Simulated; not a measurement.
# O4C4H2Li2, LDA: a self-consistent calculation at fixed positions

Program: an electronic-structure code (development build), plane waves with its own PAW datasets. The cell is strained, with displaced atoms. It was generated, and needn't be a real material.

## Input

Lengths are in Å, energies in eV and positions fractional. Keys for the starting density, mixing and convergence are left out.

```yaml
crystal:
  lattice:
    - [3.45549, -0.004904, -0.031012]
    - [0.99424, 4.782193, -0.079259]
    - [0.386117, 1.531621, 7.329465]
  atoms:
    - { symbol: O, position: [0.932915, 0.850209, 0.717102] }
    - { symbol: O, position: [0.112315, 0.179374, 0.278982] }
    - { symbol: O, position: [0.575436, 0.265057, 0.648753] }
    - { symbol: O, position: [0.428613, 0.715751, 0.34373] }
    - { symbol: C, position: [0.754507, 0.084396, 0.751927] }
    - { symbol: C, position: [0.206702, 0.944681, 0.214331] }
    - { symbol: C, position: [0.954711, 0.111174, 0.942926] }
    - { symbol: C, position: [0.080688, 0.903521, 0.058992] }
    - { symbol: H, position: [0.905463, 0.327819, 0.923331] }
    - { symbol: H, position: [0.111898, 0.680093, 0.063799] }
    - { symbol: Li, position: [0.445448, 0.668624, 0.634886] }
    - { symbol: Li, position: [0.556184, 0.355108, 0.351706] }
kpoints:
  mp_grid: { grid: [5, 4, 3], shift: [0.5, 0.5, 0.5] }
magnetization:
  spin_polarized: false
scf:
  occupations: { method: gaussian, width: 0.2262 }
  lower_state_search: "off"
hamiltonian:
  pseudopotentials: { kind: paw }
  xc: lda
basis:
  ecutwfc: 420
```

## Result

- Free energy: -3626.4555 eV per cell, -302.2046 eV per atom (its zero depends on the PAW datasets)
- Energy extrapolated to zero smearing: -3626.4555 eV per cell
- Valence electrons: 48
- k-points at the start of the run: 30
- Spin: not polarised

Electrons near each atom are the smooth valence density's integral over a sphere (radii in Å: O 0.95, C 1.06, H 0.66, Li 1.40). The spheres may overlap, only waves up to 11 Å⁻¹ are summed, and the values aren't ionic charges.

| Atom | Electrons |
|---|---|
| O 1 | 5.97 |
| O 2 | 5.87 |
| O 3 | 6.14 |
| O 4 | 5.73 |
| C 5 | 6.04 |
| C 6 | 5.14 |
| C 7 | 4.78 |
| C 8 | 5.22 |
| H 9 | 0.94 |
| H 10 | 0.87 |
| Li 11 | 3.22 |
| Li 12 | 3.74 |

Long-wave Fourier components of the smooth valence density, as its integral over the cell times exp(-iG·r), in electrons:

| h k l | d, Å | Re | Im |
|---|---|---|---|
| 0 0 1 | 7.354 | -2.98 | -0.29 |
| 0 1 0 | 4.697 | 11.0 | -1.02 |
| 0 1 1 | 4.351 | 7.05 | 1.38 |
| 0 0 2 | 3.677 | -13.1 | -1.40 |
| 0 1 -1 | 3.656 | 4.62 | -1.35 |
| 1 0 0 | 3.384 | 2.45 | -1.53 |
| 0 1 2 | 3.206 | -3.61 | -1.43 |
| 1 0 1 | 3.078 | -1.41 | -0.34 |
| 1 0 -1 | 3.071 | 22.8 | -1.43 |
| 1 1 0 | 3.047 | 15.2 | -0.54 |
| 1 1 1 | 2.949 | -15.2 | 0.07 |
| 1 1 -1 | 2.697 | 13.8 | -2.33 |
| 0 1 -2 | 2.660 | -4.35 | 2.47 |
| 1 -1 0 | 2.519 | 5.52 | -0.46 |

This state isn't known to be the ground state.
